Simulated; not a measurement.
# KF6RhCl2, PBE: a self-consistent calculation at fixed positions

Program: an electronic-structure code (development build), plane waves with its own PAW datasets. The cell is a known structure type with other elements put in, at an estimated volume. It was generated, and needn't be a real material.

## Input

Lengths are in Å, energies in eV and positions fractional. Keys for the starting density, mixing and convergence are left out.

```yaml
crystal:
  lattice:
    - [0.0, 4.116336, 4.116336]
    - [4.116336, 0.0, 4.116336]
    - [4.116336, 4.116336, 0.0]
  atoms:
    - { symbol: K, position: [0.5, 0.5, 0.5] }
    - { symbol: F, position: [0.776, 0.224, 0.224] }
    - { symbol: F, position: [0.224, 0.776, 0.224] }
    - { symbol: F, position: [0.224, 0.776, 0.776] }
    - { symbol: F, position: [0.776, 0.224, 0.776] }
    - { symbol: F, position: [0.224, 0.224, 0.776] }
    - { symbol: F, position: [0.776, 0.776, 0.224] }
    - { symbol: Rh, position: [0.0, 0.0, 0.0] }
    - { symbol: Cl, position: [0.25, 0.25, 0.25] }
    - { symbol: Cl, position: [0.75, 0.75, 0.75] }
kpoints:
  mp_grid: { grid: [4, 4, 4], shift: [0.0, 0.0, 0.0] }
magnetization:
  spin_polarized: false
scf:
  occupations: { method: gaussian, width: 0.1431 }
  lower_state_search: "off"
hamiltonian:
  pseudopotentials: { kind: paw }
  xc: pbe
basis:
  ecutwfc: 420
```

## Result

- Free energy: -14943.6192 eV per cell, -1494.3619 eV per atom (its zero depends on the PAW datasets)
- Energy extrapolated to zero smearing: -14943.5515 eV per cell
- Valence electrons: 82
- k-points at the start of the run: 8
- Spin: not polarised

Electrons near each atom are the smooth valence density's integral over a sphere (radii in Å: K 1.40, F 0.96, Rh 1.40, Cl 1.28). The spheres may overlap, only waves up to 11 Å⁻¹ are summed, and the values aren't ionic charges.

| Atom | Electrons |
|---|---|
| K 1 | 8.14 |
| F 2 | 6.69 |
| F 3 | 6.69 |
| F 4 | 6.69 |
| F 5 | 6.69 |
| F 6 | 6.69 |
| F 7 | 6.69 |
| Rh 8 | 17.74 |
| Cl 9 | 5.92 |
| Cl 10 | 5.92 |

Long-wave Fourier components of the smooth valence density, as its integral over the cell times exp(-iG·r), in electrons:

| h k l | d, Å | Re | Im |
|---|---|---|---|
| 0 0 1 | 4.753 | 12.8 | 0.00 |
| 0 1 0 | 4.753 | 12.8 | 0.00 |
| 1 0 0 | 4.753 | 12.8 | 0.00 |
| 1 1 1 | 4.753 | 12.8 | 0.00 |
| 0 1 1 | 4.116 | 22.3 | 0.00 |
| 1 0 1 | 4.116 | 22.3 | 0.00 |
| 1 1 0 | 4.116 | 22.3 | 0.00 |
| 0 1 -1 | 2.911 | 12.1 | 0.00 |
| 1 0 -1 | 2.911 | 12.1 | 0.00 |
| 1 1 2 | 2.911 | 12.1 | 0.00 |
| 1 2 1 | 2.911 | 12.1 | 0.00 |
| 1 -1 0 | 2.911 | 12.1 | 0.00 |
| 2 1 1 | 2.911 | 12.1 | 0.00 |
| 0 1 2 | 2.482 | 3.17 | 0.00 |

This state isn't known to be the ground state.
